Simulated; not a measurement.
# Bi2O4ClEu, r2SCAN: a self-consistent calculation at fixed positions

Program: an electronic-structure code (development build), plane waves with its own PAW datasets. The cell matches entry 1526491 of the Crystallography Open Database, at 0.988 times its volume per atom.

## Input

Lengths are in Å, energies in eV and positions fractional. Keys for the starting density, mixing and convergence are left out.

```yaml
crystal:
  lattice:
    - [3.864802, 0.0, 0.0]
    - [0.0, 3.864802, 0.0]
    - [0.0, 0.0, 8.896175]
  atoms:
    - { symbol: Bi, position: [0.5, 0.5, 0.7172] }
    - { symbol: Bi, position: [0.5, 0.5, 0.2828] }
    - { symbol: O, position: [0.5, 0.0, 0.842] }
    - { symbol: O, position: [0.0, 0.5, 0.842] }
    - { symbol: O, position: [0.5, 0.0, 0.158] }
    - { symbol: O, position: [0.0, 0.5, 0.158] }
    - { symbol: Cl, position: [0.0, 0.0, 0.5] }
    - { symbol: Eu, position: [0.0, 0.0, 0.0] }
kpoints:
  mp_grid: { grid: [5, 5, 2], shift: [0.5, 0.5, 0.5] }
magnetization:
  spin_polarized: false
scf:
  occupations: { method: fermi_dirac }
  lower_state_search: standard
hamiltonian:
  pseudopotentials: { kind: paw }
  xc: r2scan
basis:
  ecutwfc: 500
```

## Result

- Free energy: -36959.6415 eV per cell, -4619.9552 eV per atom (its zero depends on the PAW datasets)
- Energy extrapolated to zero smearing: -36959.6404 eV per cell
- Valence electrons: 78
- k-points at the start of the run: 25 (the crystal's symmetry wasn't imposed)
- Spin: not polarised

Electrons near each atom are the smooth valence density's integral over a sphere (radii in Å: Bi 1.40, O 0.95, Cl 1.28, Eu 1.40). The spheres may overlap, only waves up to 11 Å⁻¹ are summed, and the values aren't ionic charges.

| Atom | Electrons |
|---|---|
| Bi 1 | 12.71 |
| Bi 2 | 12.71 |
| O 3 | 5.74 |
| O 4 | 5.74 |
| O 5 | 5.74 |
| O 6 | 5.74 |
| Cl 7 | 6.21 |
| Eu 8 | 14.76 |

Long-wave Fourier components of the smooth valence density, as its integral over the cell times exp(-iG·r), in electrons:

| h k l | d, Å | Re | Im |
|---|---|---|---|
| 0 0 1 | 8.896 | 16.3 | 0.00 |
| 0 0 2 | 4.448 | -10.4 | 0.00 |
| 0 1 0 | 3.865 | -3.07 | 0.00 |
| 1 0 0 | 3.865 | -3.07 | 0.00 |
| 0 1 1 | 3.545 | 10.5 | 0.00 |
| 0 1 -1 | 3.545 | 10.5 | 0.00 |
| 1 0 1 | 3.545 | 10.5 | 0.00 |
| 1 0 -1 | 3.545 | 10.5 | 0.00 |
| 0 0 3 | 2.965 | -2.77 | 0.00 |
| 0 1 2 | 2.917 | 26.6 | 0.00 |
| 0 1 -2 | 2.917 | 26.6 | 0.00 |
| 1 0 2 | 2.917 | 26.6 | 0.00 |
| 1 0 -2 | 2.917 | 26.6 | 0.00 |
| 1 1 0 | 2.733 | 8.89 | 0.00 |

This state isn't known to be the ground state.
